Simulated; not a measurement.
# Os4Pt8, a composed functional +U: a self-consistent calculation at fixed positions

Program: an electronic-structure code (development build), plane waves with its own PAW datasets. The cell is a known structure type with other elements put in, at an estimated volume. It was generated, and needn't be a real material.

## Input

Lengths are in Å, energies in eV and positions fractional. Keys for the starting density, mixing and convergence are left out.

```yaml
crystal:
  lattice:
    - [5.21964936, 0.0, 0.0]
    - [0.0, 5.21964936, 0.0]
    - [0.0, 0.0, 5.21964936]
  atoms:
    - { symbol: Os, position: [0.0, 0.0, 0.0] }
    - { symbol: Os, position: [0.5, 0.0, 0.5] }
    - { symbol: Os, position: [0.5, 0.5, 0.0] }
    - { symbol: Os, position: [0.0, 0.5, 0.5] }
    - { symbol: Pt, position: [0.384, 0.384, 0.384] }
    - { symbol: Pt, position: [0.116, 0.616, 0.884] }
    - { symbol: Pt, position: [0.884, 0.116, 0.616] }
    - { symbol: Pt, position: [0.616, 0.884, 0.116] }
    - { symbol: Pt, position: [0.616, 0.616, 0.616] }
    - { symbol: Pt, position: [0.884, 0.384, 0.116] }
    - { symbol: Pt, position: [0.116, 0.884, 0.384] }
    - { symbol: Pt, position: [0.384, 0.116, 0.884] }
kpoints:
  mp_grid: { grid: [4, 4, 4], shift: [0.0, 0.0, 0.0] }
magnetization:
  spin_polarized: false
scf:
  occupations: { method: fermi_dirac }
  lower_state_search: "off"
hamiltonian:
  pseudopotentials: { kind: paw }
  xc: { exchange: r2scan, correlation: pbesol }
  hubbard:
    projectors: all-electron-ortho-atomic
    sites: [{ species: Os, l: d, u: 4.77, j: 0.87 }]
basis:
  ecutwfc: 500
```

## Result

- Free energy: -145975.5816 eV per cell, -12164.6318 eV per atom (its zero depends on the PAW datasets)
- Energy extrapolated to zero smearing: -145975.4590 eV per cell
- Valence electrons: 208
- k-points at the start of the run: 11
- Spin: not polarised

Electrons near each atom are the smooth valence density's integral over a sphere (radii in Å: Os 1.40, Pt 1.40). The spheres may overlap, only waves up to 11 Å⁻¹ are summed, and the values aren't ionic charges.

| Atom | Electrons |
|---|---|
| Os 1 | 17.55 |
| Os 2 | 17.55 |
| Os 3 | 17.55 |
| Os 4 | 17.55 |
| Pt 5 | 18.93 |
| Pt 6 | 18.93 |
| Pt 7 | 18.93 |
| Pt 8 | 18.93 |
| Pt 9 | 18.93 |
| Pt 10 | 18.93 |
| Pt 11 | 18.93 |
| Pt 12 | 18.93 |

Eigenvalues of the Hubbard occupation matrices (for one spin):

- Os 1 5d: 0.67 0.67 0.79 0.79 0.79
- Os 2 5d: 0.67 0.67 0.79 0.79 0.79
- Os 3 5d: 0.67 0.67 0.79 0.79 0.79
- Os 4 5d: 0.67 0.67 0.79 0.79 0.79

Long-wave Fourier components of the smooth valence density, as its integral over the cell times exp(-iG·r), in electrons:

| h k l | d, Å | Re | Im |
|---|---|---|---|
| 1 1 1 | 3.014 | 0.87 | 0.00 |
| 1 1 -1 | 3.014 | 0.87 | 0.00 |
| 1 -1 1 | 3.014 | 0.87 | 0.00 |
| 1 -1 -1 | 3.014 | 0.87 | 0.00 |
| 0 0 2 | 2.610 | 40.4 | 0.00 |
| 0 2 0 | 2.610 | 40.4 | 0.00 |
| 2 0 0 | 2.610 | 40.4 | 0.00 |
| 0 2 1 | 2.334 | 43.5 | 0.00 |
| 0 2 -1 | 2.334 | -43.5 | 0.00 |
| 1 0 2 | 2.334 | 43.5 | 0.00 |
| 1 0 -2 | 2.334 | -43.5 | 0.00 |
| 2 1 0 | 2.334 | 43.5 | 0.00 |
| 2 -1 0 | 2.334 | -43.5 | 0.00 |
| 1 2 1 | 2.131 | -28.4 | 0.00 |

This state isn't known to be the ground state.
